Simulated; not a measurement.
# Mn2K2P2, PBE: a self-consistent calculation at fixed positions

Program: an electronic-structure code (development build), plane waves with its own PAW datasets. The cell matches entry 9008331 of the Crystallography Open Database, at 1.025 times its volume per atom.

## Input

Lengths are in Å, energies in eV and positions fractional. Keys for the starting density, mixing and convergence are left out.

```yaml
crystal:
  lattice:
    - [4.309749, 0.0, 0.0]
    - [0.0, 4.309749, 0.0]
    - [0.0, 0.0, 7.730329]
  atoms:
    - { symbol: Mn, position: [0.0, 0.0, 0.0] }
    - { symbol: Mn, position: [0.5, 0.5, 0.0] }
    - { symbol: K, position: [0.5, 0.0, 0.644] }
    - { symbol: K, position: [0.0, 0.5, 0.356] }
    - { symbol: P, position: [0.5, 0.0, 0.188] }
    - { symbol: P, position: [0.0, 0.5, 0.812] }
kpoints:
  mp_grid: { grid: [4, 4, 3], shift: [0.5, 0.5, 0.5] }
magnetization:
  spin_polarized: false
scf:
  occupations: { method: fermi_dirac }
  lower_state_search: "off"
hamiltonian:
  pseudopotentials: { kind: paw }
  xc: pbe
basis:
  ecutwfc: 420
```

## Result

- Free energy: -12384.0739 eV per cell, -2064.0123 eV per atom (its zero depends on the PAW datasets)
- Energy extrapolated to zero smearing: -12383.9124 eV per cell
- Valence electrons: 58
- k-points at the start of the run: 6
- Spin: not polarised

Electrons near each atom are the smooth valence density's integral over a sphere (radii in Å: Mn 1.40, K 1.40, P 1.39). The spheres may overlap, only waves up to 11 Å⁻¹ are summed, and the values aren't ionic charges.

| Atom | Electrons |
|---|---|
| Mn 1 | 14.16 |
| Mn 2 | 14.16 |
| K 3 | 7.87 |
| K 4 | 7.87 |
| P 5 | 4.38 |
| P 6 | 4.38 |

Long-wave Fourier components of the smooth valence density, as its integral over the cell times exp(-iG·r), in electrons:

| h k l | d, Å | Re | Im |
|---|---|---|---|
| 0 0 1 | 7.730 | 21.7 | 0.00 |
| 0 0 2 | 3.865 | 16.6 | 0.00 |
| 0 1 1 | 3.764 | 0.00 | 4.47 |
| 0 1 -1 | 3.764 | 0.00 | -4.47 |
| 1 0 1 | 3.764 | 0.00 | -4.47 |
| 1 0 -1 | 3.764 | 0.00 | 4.47 |
| 1 1 0 | 3.047 | 6.95 | 0.00 |
| 1 -1 0 | 3.047 | 6.95 | 0.00 |
| 0 1 2 | 2.877 | 0.00 | -11.6 |
| 0 1 -2 | 2.877 | 0.00 | 11.6 |
| 1 0 2 | 2.877 | 0.00 | 11.6 |
| 1 0 -2 | 2.877 | 0.00 | -11.6 |
| 1 1 1 | 2.835 | 24.9 | 0.00 |
| 1 1 -1 | 2.835 | 24.9 | 0.00 |

This state isn't known to be the ground state.
